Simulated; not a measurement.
# W2Cl8HgN2, a composed functional: a self-consistent calculation at fixed positions

Program: an electronic-structure code (development build), plane waves with its own PAW datasets. The cell is a stack of two films. It was generated, and needn't be a real material.

## Input

Lengths are in Å, energies in eV and positions fractional. Keys for the starting density, mixing and convergence are left out.

```yaml
crystal:
  lattice:
    - [5.648514, 0.063633, -0.012137]
    - [-0.066999, -6.095722, 0.005504]
    - [-0.02202, -0.009484, 10.288402]
  atoms:
    - { symbol: W, position: [0.657097, 0.055075, 0.471469] }
    - { symbol: W, position: [0.191098, 0.041011, 0.441462] }
    - { symbol: Cl, position: [0.926209, 0.687302, 0.086398] }
    - { symbol: Cl, position: [0.404408, 0.345226, 0.456073] }
    - { symbol: Cl, position: [0.926703, 0.203916, 0.288938] }
    - { symbol: Cl, position: [0.438629, 0.887901, 0.287713] }
    - { symbol: Cl, position: [0.925496, 0.734422, 0.449697] }
    - { symbol: Cl, position: [0.422026, 0.380137, 0.074266] }
    - { symbol: Hg, position: [0.552616, 0.881026, 0.85507] }
    - { symbol: "N", position: [0.316484, 0.121677, 0.868488] }
    - { symbol: "N", position: [0.796841, 0.601488, 0.870808] }
    - { symbol: Cl, position: [0.803756, 0.135499, 0.683691] }
    - { symbol: Cl, position: [0.322013, 0.66725, 0.677788] }
kpoints:
  mp_grid: { grid: [3, 3, 2], shift: [0.5, 0.5, 0.0] }
magnetization:
  spin_polarized: false
scf:
  occupations: { method: fermi_dirac }
  lower_state_search: "off"
hamiltonian:
  pseudopotentials: { kind: paw }
  xc: { exchange: r2scan, correlation: pbe }
basis:
  ecutwfc: 500
```

## Result

- Free energy: -44045.6734 eV per cell, -3388.1287 eV per atom (its zero depends on the PAW datasets)
- Energy extrapolated to zero smearing: -44045.4853 eV per cell
- Valence electrons: 114
- k-points at the start of the run: 10
- Spin: not polarised

Electrons near each atom are the smooth valence density's integral over a sphere (radii in Å: W 1.40, Cl 1.28, Hg 1.40, N 1.02). The spheres may overlap, only waves up to 11 Å⁻¹ are summed, and the values aren't ionic charges.

| Atom | Electrons |
|---|---|
| W 1 | 12.36 |
| W 2 | 12.54 |
| Cl 3 | 6.00 |
| Cl 4 | 6.49 |
| Cl 5 | 6.23 |
| Cl 6 | 6.31 |
| Cl 7 | 6.31 |
| Cl 8 | 5.99 |
| Hg 9 | 18.68 |
| N 10 | 4.29 |
| N 11 | 4.18 |
| Cl 12 | 6.21 |
| Cl 13 | 6.15 |

Long-wave Fourier components of the smooth valence density, as its integral over the cell times exp(-iG·r), in electrons:

| h k l | d, Å | Re | Im |
|---|---|---|---|
| 0 0 1 | 10.288 | -16.1 | 4.10 |
| 0 1 0 | 6.095 | 31.0 | 5.84 |
| 1 0 0 | 5.647 | -19.2 | 4.33 |
| 0 1 1 | 5.248 | -27.6 | 15.9 |
| 0 1 -1 | 5.240 | -5.19 | 10.0 |
| 0 0 2 | 5.144 | 11.6 | 29.0 |
| 1 0 -1 | 4.960 | -1.59 | 18.3 |
| 1 0 1 | 4.942 | -13.7 | -9.62 |
| 1 -1 0 | 4.189 | -5.97 | 6.12 |
| 1 1 0 | 4.097 | -16.3 | 0.79 |
| 0 1 2 | 3.934 | -2.94 | 18.5 |
| 0 1 -2 | 3.928 | 6.51 | -29.4 |
| 1 -1 -1 | 3.886 | 14.6 | 8.16 |
| 1 -1 1 | 3.874 | -11.1 | -7.04 |

This state isn't known to be the ground state.
